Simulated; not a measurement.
# Sr3Se4N6Ge2, PBE: a self-consistent calculation at fixed positions

Program: an electronic-structure code (development build), plane waves with its own PAW datasets. The cell is a known structure type with other elements put in, at an estimated volume. It was generated, and needn't be a real material.

## Input

Lengths are in Å, energies in eV and positions fractional. Keys for the starting density, mixing and convergence are left out.

```yaml
crystal:
  lattice:
    - [3.352027, 5.470861, 0.0]
    - [3.352027, -5.470861, 0.0]
    - [0.15386, 0.0, -6.891457]
  atoms:
    - { symbol: Sr, position: [0.0, 0.0, 0.0] }
    - { symbol: Se, position: [0.542, 0.183, 0.8853] }
    - { symbol: Se, position: [0.817, 0.458, 0.1147] }
    - { symbol: Se, position: [0.458, 0.817, 0.1147] }
    - { symbol: Se, position: [0.183, 0.542, 0.8853] }
    - { symbol: Sr, position: [0.1898, 0.8102, 0.5] }
    - { symbol: Sr, position: [0.8102, 0.1898, 0.5] }
    - { symbol: "N", position: [0.5499, 0.8609, 0.8007] }
    - { symbol: "N", position: [0.1391, 0.4501, 0.1993] }
    - { symbol: "N", position: [0.4501, 0.1391, 0.1993] }
    - { symbol: "N", position: [0.8609, 0.5499, 0.8007] }
    - { symbol: "N", position: [0.3009, 0.3009, 0.6303] }
    - { symbol: "N", position: [0.6991, 0.6991, 0.3697] }
    - { symbol: Ge, position: [0.6122, 0.6122, 0.6787] }
    - { symbol: Ge, position: [0.3878, 0.3878, 0.3213] }
kpoints:
  mp_grid: { grid: [3, 3, 3], shift: [0.5, 0.5, 0.5] }
magnetization:
  spin_polarized: false
scf:
  occupations: { method: cold, width: 0.0366 }
  lower_state_search: "off"
hamiltonian:
  pseudopotentials: { kind: paw }
  xc: pbe
basis:
  ecutwfc: 420
```

## Result

- Free energy: -43392.7286 eV per cell, -2892.8486 eV per atom (its zero depends on the PAW datasets)
- Energy extrapolated to zero smearing: -43392.7274 eV per cell
- Valence electrons: 152
- k-points at the start of the run: 10
- Spin: not polarised

Electrons near each atom are the smooth valence density's integral over a sphere (radii in Å: Sr 1.40, Se 1.40, N 1.02, Ge 1.40). The spheres may overlap, only waves up to 11 Å⁻¹ are summed, and the values aren't ionic charges.

| Atom | Electrons |
|---|---|
| Sr 1 | 8.02 |
| Se 2 | 15.11 |
| Se 3 | 15.11 |
| Se 4 | 15.11 |
| Se 5 | 15.11 |
| Sr 6 | 8.06 |
| Sr 7 | 8.06 |
| N 8 | 4.72 |
| N 9 | 4.72 |
| N 10 | 4.72 |
| N 11 | 4.72 |
| N 12 | 4.57 |
| N 13 | 4.57 |
| Ge 14 | 13.24 |
| Ge 15 | 13.24 |

Long-wave Fourier components of the smooth valence density, as its integral over the cell times exp(-iG·r), in electrons:

| h k l | d, Å | Re | Im |
|---|---|---|---|
| 0 0 1 | 6.891 | 24.2 | 0.00 |
| 0 1 0 | 5.715 | -26.8 | 0.00 |
| 1 0 0 | 5.715 | -26.8 | 0.00 |
| 1 -1 0 | 5.471 | -12.0 | 0.00 |
| 0 1 1 | 4.441 | -5.41 | 0.00 |
| 1 0 1 | 4.441 | -5.41 | 0.00 |
| 0 1 -1 | 4.359 | 4.10 | 0.00 |
| 1 0 -1 | 4.359 | 4.10 | 0.00 |
| 1 -1 1 | 4.285 | -26.3 | 0.00 |
| 1 -1 -1 | 4.285 | -26.3 | 0.00 |
| 0 0 2 | 3.446 | -3.44 | 0.00 |
| 1 1 0 | 3.351 | -7.04 | 0.00 |
| 1 -2 0 | 3.204 | 10.6 | 0.00 |
| 2 -1 0 | 3.204 | 10.6 | 0.00 |

This state isn't known to be the ground state.
